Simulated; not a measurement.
# Cd6Sn4, r2SCAN: a self-consistent calculation at fixed positions

Program: an electronic-structure code (development build), plane waves with its own PAW datasets. The cell is a known structure type with other elements put in, then strained and with its atoms displaced. It was generated, and needn't be a real material.

## Input

Lengths are in Å, energies in eV and positions fractional. Keys for the starting density, mixing and convergence are left out.

```yaml
crystal:
  lattice:
    - [6.761363, -0.104434, 0.125639]
    - [-0.104434, 6.636542, -0.035572]
    - [0.125639, -0.035572, 6.653342]
  atoms:
    - { symbol: Cd, position: [0.991009, 0.525843, 0.531149] }
    - { symbol: Cd, position: [0.979447, 0.509636, 0.010876] }
    - { symbol: Cd, position: [0.505806, 0.955379, 0.495104] }
    - { symbol: Cd, position: [0.988089, 0.052451, 0.517327] }
    - { symbol: Cd, position: [0.468305, 0.048494, 0.954412] }
    - { symbol: Cd, position: [0.498941, 0.456592, 0.034698] }
    - { symbol: Sn, position: [0.209905, 0.316784, 0.235788] }
    - { symbol: Sn, position: [0.217768, 0.741504, 0.803066] }
    - { symbol: Sn, position: [0.72742, 0.774312, 0.27374] }
    - { symbol: Sn, position: [0.783406, 0.271743, 0.802883] }
kpoints:
  mp_grid: { grid: [3, 3, 3], shift: [0.0, 0.0, 0.5] }
magnetization:
  spin_polarized: false
scf:
  occupations: { method: fermi_dirac }
  lower_state_search: "off"
hamiltonian:
  pseudopotentials: { kind: paw }
  xc: r2scan
basis:
  ecutwfc: 500
```

## Result

- Free energy: -73758.6215 eV per cell, -7375.8621 eV per atom (its zero depends on the PAW datasets)
- Energy extrapolated to zero smearing: -73758.5493 eV per cell
- Valence electrons: 176
- k-points at the start of the run: 14
- Spin: not polarised

Electrons near each atom are the smooth valence density's integral over a sphere (radii in Å: Cd 1.40, Sn 1.40). The spheres may overlap, only waves up to 11 Å⁻¹ are summed, and the values aren't ionic charges.

| Atom | Electrons |
|---|---|
| Cd 1 | 18.78 |
| Cd 2 | 19.06 |
| Cd 3 | 18.79 |
| Cd 4 | 18.71 |
| Cd 5 | 18.76 |
| Cd 6 | 18.90 |
| Sn 7 | 12.40 |
| Sn 8 | 12.30 |
| Sn 9 | 12.32 |
| Sn 10 | 12.46 |

Long-wave Fourier components of the smooth valence density, as its integral over the cell times exp(-iG·r), in electrons:

| h k l | d, Å | Re | Im |
|---|---|---|---|
| 1 0 0 | 6.755 | 6.54 | 1.93 |
| 0 0 1 | 6.650 | 6.56 | 3.74 |
| 0 1 0 | 6.634 | -7.04 | -6.11 |
| 1 0 1 | 4.830 | -29.1 | -0.02 |
| 1 -1 0 | 4.808 | -34.6 | 1.76 |
| 0 1 -1 | 4.720 | -35.3 | -20.5 |
| 0 1 1 | 4.673 | -32.4 | -4.59 |
| 1 1 0 | 4.662 | -34.5 | -0.28 |
| 1 0 -1 | 4.653 | -30.5 | -12.9 |
| 1 -1 1 | 3.960 | 5.51 | -64.9 |
| 1 1 1 | 3.851 | 9.17 | 40.0 |
| 1 -1 -1 | 3.836 | -16.0 | 20.4 |
| 1 1 -1 | 3.784 | 3.29 | -18.8 |
| 2 0 0 | 3.378 | 52.0 | 5.51 |

This state isn't known to be the ground state.
